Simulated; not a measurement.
# Bi2O4Br2Sr2, RPBE with spin-orbit coupling: a self-consistent calculation at fixed positions

Program: an electronic-structure code (development build), plane waves with its own PAW datasets. The cell is strained, with displaced atoms. It was generated, and needn't be a real material. It carries a charge of +1 e.

## Input

Lengths are in Å, energies in eV and positions fractional. Keys for the starting density, mixing and convergence are left out.

```yaml
crystal:
  lattice:
    - [5.66424, 0.041506, 0.011853]
    - [2.785975, -6.280999, 0.049571]
    - [-0.011604, 0.038429, -5.479741]
  atoms:
    - { symbol: Bi, position: [0.037889, 0.845051, 0.743422] }
    - { symbol: Bi, position: [0.964357, 0.153968, 0.213689] }
    - { symbol: O, position: [0.251156, 0.008283, 0.014193] }
    - { symbol: O, position: [0.744007, 0.984304, 0.520503] }
    - { symbol: O, position: [0.721549, 0.982092, 0.993285] }
    - { symbol: O, position: [0.261704, 0.015384, 0.51454] }
    - { symbol: Br, position: [0.768952, 0.508173, 0.732217] }
    - { symbol: Br, position: [0.250713, 0.486342, 0.283263] }
    - { symbol: Sr, position: [0.419889, 0.212033, 0.768811] }
    - { symbol: Sr, position: [0.622676, 0.771539, 0.26798] }
kpoints:
  mp_grid: { grid: [4, 3, 4], shift: [0.5, 0.0, 0.0] }
magnetization:
  noncollinear: true
  spin_orbit: true
scf:
  occupations: { method: fermi_dirac }
hamiltonian:
  pseudopotentials: { kind: paw_fr }
  xc: rpbe
total_charge: 1
basis:
  ecutwfc: 420
```

## Result

- Free energy: -39880.5073 eV per cell, -3988.0507 eV per atom (its zero depends on the PAW datasets)
- Energy extrapolated to zero smearing: -39880.4140 eV per cell
- Valence electrons: 87
- k-points at the start of the run: 24
- Spin: spinor wavefunctions, with every site's spin moment under 0.01 μB

Electrons near each atom are the smooth valence density's integral over a sphere (radii in Å: Bi 1.40, O 0.95, Br 1.40, Sr 1.40). The spheres may overlap, only waves up to 11 Å⁻¹ are summed, and the values aren't ionic charges.

| Atom | Electrons |
|---|---|
| Bi 1 | 12.88 |
| Bi 2 | 12.97 |
| O 3 | 5.76 |
| O 4 | 5.71 |
| O 5 | 5.67 |
| O 6 | 5.57 |
| Br 7 | 6.08 |
| Br 8 | 6.07 |
| Sr 9 | 8.26 |
| Sr 10 | 8.16 |

Long-wave Fourier components of the smooth valence density, as the integral over the cell of the density times exp(-iG·r), in electrons:

| h k l | d, Å | Re | Im |
|---|---|---|---|
| 0 1 0 | 6.301 | 28.3 | 0.34 |
| 0 0 1 | 5.479 | 0.47 | 1.36 |
| 1 0 0 | 5.195 | 9.71 | 1.32 |
| 1 1 0 | 5.138 | 1.37 | 0.69 |
| 0 1 -1 | 4.163 | 7.59 | -4.85 |
| 0 1 1 | 4.106 | -2.36 | -1.70 |
| 1 0 1 | 3.773 | 3.70 | -0.23 |
| 1 0 -1 | 3.766 | -1.40 | 0.44 |
| 1 1 -1 | 3.766 | 14.8 | -1.63 |
| 1 1 1 | 3.730 | -12.2 | -1.08 |
| 1 -1 0 | 3.398 | 11.1 | -0.89 |
| 1 2 0 | 3.350 | -0.36 | -0.51 |
| 0 2 0 | 3.150 | 9.21 | -0.19 |
| 1 -1 1 | 2.899 | 26.3 | -1.25 |

This state isn't known to be the ground state.
